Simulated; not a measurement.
# Pr2Pb6, PBEsol +U: a self-consistent calculation at fixed positions

Program: an electronic-structure code (development build), plane waves with its own PAW datasets. The cell matches entry 1522503 of the Crystallography Open Database, at 0.982 times its volume per atom.

## Input

Lengths are in Å, energies in eV and positions fractional. Keys for the starting density, mixing and convergence are left out.

```yaml
crystal:
  lattice:
    - [4.829682, 0.0, 0.0]
    - [0.0, 4.829682, 0.0]
    - [0.0, 0.0, 9.659364]
  atoms:
    - { symbol: Pr, position: [0.0, 0.0, 0.0], spin: 2.0 }
    - { symbol: Pr, position: [0.0, 0.0, 0.5], spin: 2.0 }
    - { symbol: Pb, position: [0.0, 0.5, 0.25] }
    - { symbol: Pb, position: [0.0, 0.5, 0.75] }
    - { symbol: Pb, position: [0.5, 0.0, 0.25] }
    - { symbol: Pb, position: [0.5, 0.0, 0.75] }
    - { symbol: Pb, position: [0.5, 0.5, 0.0] }
    - { symbol: Pb, position: [0.5, 0.5, 0.5] }
kpoints:
  mp_grid: { grid: [4, 4, 2], shift: [0.5, 0.5, 0.5] }
magnetization:
  spin_polarized: true
  magnetic_field: -37.57
scf:
  occupations: { method: gaussian, width: 0.1046 }
hamiltonian:
  pseudopotentials: { kind: paw }
  xc: pbesol
  hubbard:
    projectors: all-electron-ortho-atomic
    sites: [{ species: Pr, l: f, u_eff: 7.43 }]
basis:
  ecutwfc: 420
```

## Result

- Free energy: -84214.3053 eV per cell, -10526.7882 eV per atom (its zero depends on the PAW datasets)
- Energy extrapolated to zero smearing: -84214.2933 eV per cell
- Valence electrons: 110
- k-points at the start of the run: 16 (the crystal's symmetry wasn't imposed)
- Spin: collinear
- Total spin moment of the cell: about -4.2 μB

Electrons near each atom are the smooth valence density's integral over a sphere (radii in Å: Pr 1.40, Pb 1.40). The spheres may overlap, only waves up to 11 Å⁻¹ are summed, and the values aren't ionic charges. The spin moments are the program's own, from other spheres that don't overlap.

| Atom | Electrons | Spin moment, μB |
|---|---|---|
| Pr 1 | 10.38 | -2.04 |
| Pr 2 | 10.38 | -2.04 |
| Pb 3 | 12.08 | 0.00 |
| Pb 4 | 12.08 | 0.00 |
| Pb 5 | 12.08 | 0.00 |
| Pb 6 | 12.08 | 0.00 |
| Pb 7 | 12.08 | 0.00 |
| Pb 8 | 12.08 | 0.00 |

Long-wave Fourier components of the smooth valence density, as its integral over the cell times exp(-iG·r), in electrons:

| h k l | d, Å | Re | Im |
|---|---|---|---|
| 0 0 2 | 4.830 | -3.42 | 0.00 |
| 0 1 0 | 4.830 | -3.42 | 0.00 |
| 1 0 0 | 4.830 | -3.42 | 0.00 |
| 0 1 2 | 3.415 | -3.98 | 0.00 |
| 0 1 -2 | 3.415 | -3.98 | 0.00 |
| 1 0 2 | 3.415 | -3.98 | 0.00 |
| 1 0 -2 | 3.415 | -3.98 | 0.00 |
| 1 1 0 | 3.415 | -3.98 | 0.00 |
| 1 -1 0 | 3.415 | -3.98 | 0.00 |
| 1 1 2 | 2.788 | 51.2 | 0.00 |
| 1 1 -2 | 2.788 | 51.2 | 0.00 |
| 1 -1 2 | 2.788 | 51.2 | 0.00 |
| 1 -1 -2 | 2.788 | 51.2 | 0.00 |
| 0 0 4 | 2.415 | 41.9 | 0.00 |

This state isn't known to be the ground state. An open f shell has many self-consistent states, and a run often ends in a higher one.
